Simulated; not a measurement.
# Mo4S8Ga, PBE: a self-consistent calculation at fixed positions

Program: an electronic-structure code (development build), plane waves with its own PAW datasets. The cell is strained, with displaced atoms. It was generated, and needn't be a real material.

## Input

Lengths are in Å, energies in eV and positions fractional. Keys for the starting density, mixing and convergence are left out.

```yaml
crystal:
  lattice:
    - [-0.022122, 4.740819, 5.04904]
    - [4.716338, 0.135069, 4.891849]
    - [4.793977, 4.661267, 0.05743]
  atoms:
    - { symbol: Mo, position: [0.371017, 0.403439, 0.408117] }
    - { symbol: Mo, position: [0.796576, 0.394188, 0.395827] }
    - { symbol: Mo, position: [0.389475, 0.412009, 0.79552] }
    - { symbol: Mo, position: [0.364752, 0.818208, 0.406344] }
    - { symbol: S, position: [0.629958, 0.669649, 0.620057] }
    - { symbol: S, position: [0.074826, 0.669185, 0.616194] }
    - { symbol: S, position: [0.623852, 0.631705, 0.111897] }
    - { symbol: S, position: [0.626127, 0.111979, 0.614626] }
    - { symbol: S, position: [0.137532, 0.158139, 0.116864] }
    - { symbol: S, position: [0.576297, 0.126886, 0.149928] }
    - { symbol: S, position: [0.127849, 0.140763, 0.602694] }
    - { symbol: S, position: [0.147094, 0.597546, 0.09905] }
    - { symbol: Ga, position: [0.987554, 0.980348, 0.018307] }
kpoints:
  mp_grid: { grid: [3, 4, 4], shift: [0.5, 0.0, 0.5] }
magnetization:
  spin_polarized: false
scf:
  occupations: { method: fermi_dirac }
  lower_state_search: "off"
hamiltonian:
  pseudopotentials: { kind: paw }
  xc: pbe
basis:
  ecutwfc: 420
```

## Result

- Free energy: -30831.5855 eV per cell, -2371.6604 eV per atom (its zero depends on the PAW datasets)
- Energy extrapolated to zero smearing: -30831.4976 eV per cell
- Valence electrons: 117
- k-points at the start of the run: 24
- Spin: not polarised

Electrons near each atom are the smooth valence density's integral over a sphere (radii in Å: Mo 1.40, S 1.32, Ga 1.40). The spheres may overlap, only waves up to 11 Å⁻¹ are summed, and the values aren't ionic charges.

| Atom | Electrons |
|---|---|
| Mo 1 | 13.18 |
| Mo 2 | 13.11 |
| Mo 3 | 13.10 |
| Mo 4 | 13.19 |
| S 5 | 5.45 |
| S 6 | 5.72 |
| S 7 | 5.74 |
| S 8 | 5.85 |
| S 9 | 5.51 |
| S 10 | 5.47 |
| S 11 | 5.52 |
| S 12 | 5.67 |
| Ga 13 | 12.47 |

Long-wave Fourier components of the smooth valence density, as the integral over the cell of the density times exp(-iG·r), in electrons:

| h k l | d, Å | Re | Im |
|---|---|---|---|
| 1 0 0 | 5.609 | -10.6 | -13.1 |
| 1 1 1 | 5.581 | -13.3 | 9.16 |
| 0 0 1 | 5.489 | -14.4 | -10.3 |
| 0 1 0 | 5.373 | -11.4 | -7.28 |
| 1 1 0 | 4.937 | 19.4 | 3.43 |
| 0 1 1 | 4.765 | 16.5 | -0.47 |
| 1 0 1 | 4.630 | 19.4 | 0.58 |
| 1 0 -1 | 3.465 | 12.4 | 2.61 |
| 2 1 1 | 3.456 | 12.8 | 2.01 |
| 1 2 1 | 3.393 | 12.9 | 3.06 |
| 1 1 2 | 3.341 | 12.7 | 2.72 |
| 0 1 -1 | 3.304 | 12.3 | 2.57 |
| 1 -1 0 | 3.300 | 11.7 | 0.12 |
| 2 1 0 | 3.002 | 17.1 | -8.27 |

This state isn't known to be the ground state.
